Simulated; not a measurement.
# Ir4Tm4Ge4, a composed functional +U: a self-consistent calculation at fixed positions

Program: an electronic-structure code (development build), plane waves with its own PAW datasets. The cell is a known structure type with other elements put in, then strained and with its atoms displaced. It was generated, and needn't be a real material.

## Input

Lengths are in Å, energies in eV and positions fractional. Keys for the starting density, mixing and convergence are left out.

```yaml
crystal:
  lattice:
    - [6.613271, 0.00024, 0.000262]
    - [0.000151, 4.159875, 0.000623]
    - [0.000296, 0.001119, 7.467695]
  atoms:
    - { symbol: Ir, position: [0.329706, 0.249292, 0.431878] }
    - { symbol: Ir, position: [0.15636, 0.772106, 0.925986] }
    - { symbol: Ir, position: [0.837123, 0.255513, 0.059892] }
    - { symbol: Ir, position: [0.672165, 0.72517, 0.564267] }
    - { symbol: Tm, position: [0.995687, 0.27464, 0.67435] }
    - { symbol: Tm, position: [0.519574, 0.734783, 0.18968] }
    - { symbol: Tm, position: [0.477181, 0.239462, 0.795352] }
    - { symbol: Tm, position: [0.002272, 0.733967, 0.316265] }
    - { symbol: Ge, position: [0.218626, 0.233415, 0.102078] }
    - { symbol: Ge, position: [0.301779, 0.744758, 0.627833] }
    - { symbol: Ge, position: [0.724791, 0.245776, 0.382935] }
    - { symbol: Ge, position: [0.785834, 0.754375, 0.884453] }
kpoints:
  mp_grid: { grid: [3, 4, 3], shift: [0.0, 0.5, 0.0] }
magnetization:
  spin_polarized: false
scf:
  occupations: { method: fermi_dirac }
hamiltonian:
  pseudopotentials: { kind: paw }
  xc: { exchange: { b88: 0.1, pbe: 0.9 }, correlation: pbe }
  hubbard:
    projectors: all-electron-ortho-atomic
    sites: [{ species: Tm, l: f, u: 3.85, j: 0.63 }]
basis:
  ecutwfc: 420
```

## Result

- Free energy: -116600.6762 eV per cell, -9716.7230 eV per atom (its zero depends on the PAW datasets)
- Energy extrapolated to zero smearing: -116600.3187 eV per cell
- Valence electrons: 216
- k-points at the start of the run: 18
- Spin: not polarised

Electrons near each atom are the smooth valence density's integral over a sphere (radii in Å: Ir 1.40, Tm 1.40, Ge 1.40). The spheres may overlap, only waves up to 11 Å⁻¹ are summed, and the values aren't ionic charges.

| Atom | Electrons |
|---|---|
| Ir 1 | 16.16 |
| Ir 2 | 16.26 |
| Ir 3 | 16.19 |
| Ir 4 | 16.25 |
| Tm 5 | 21.13 |
| Tm 6 | 21.09 |
| Tm 7 | 21.19 |
| Tm 8 | 21.09 |
| Ge 9 | 13.40 |
| Ge 10 | 13.55 |
| Ge 11 | 13.44 |
| Ge 12 | 13.49 |

Eigenvalues of the Hubbard occupation matrices (for one spin):

- Tm 5 4f: 0.43 0.97 0.97 0.97 0.99 0.99 0.99
- Tm 6 4f: 0.43 0.97 0.97 0.98 0.99 0.99 1.00
- Tm 7 4f: 0.44 0.97 0.97 0.97 0.99 0.99 0.99
- Tm 8 4f: 0.44 0.97 0.97 0.98 0.99 0.99 0.99

Long-wave Fourier components of the smooth valence density, as the integral over the cell of the density times exp(-iG·r), in electrons:

| h k l | d, Å | Re | Im |
|---|---|---|---|
| 0 0 1 | 7.468 | -3.12 | 2.52 |
| 1 0 0 | 6.613 | 1.53 | 0.70 |
| 1 0 1 | 4.951 | 9.21 | -2.25 |
| 1 0 -1 | 4.951 | -1.18 | 0.09 |
| 0 1 0 | 4.160 | -4.45 | -0.17 |
| 0 0 2 | 3.734 | -12.9 | -1.80 |
| 0 1 1 | 3.635 | 22.3 | 2.99 |
| 0 1 -1 | 3.634 | -11.3 | 0.77 |
| 1 1 0 | 3.521 | -6.93 | -4.69 |
| 1 -1 0 | 3.521 | 2.81 | -3.15 |
| 2 0 0 | 3.307 | 7.70 | 4.40 |
| 1 0 2 | 3.252 | -1.62 | 5.81 |
| 1 0 -2 | 3.251 | 14.6 | -2.12 |
| 1 1 1 | 3.185 | 3.60 | -2.88 |

This state isn't known to be the ground state. Spin polarisation was switched off, and a magnetic state may lie much lower.
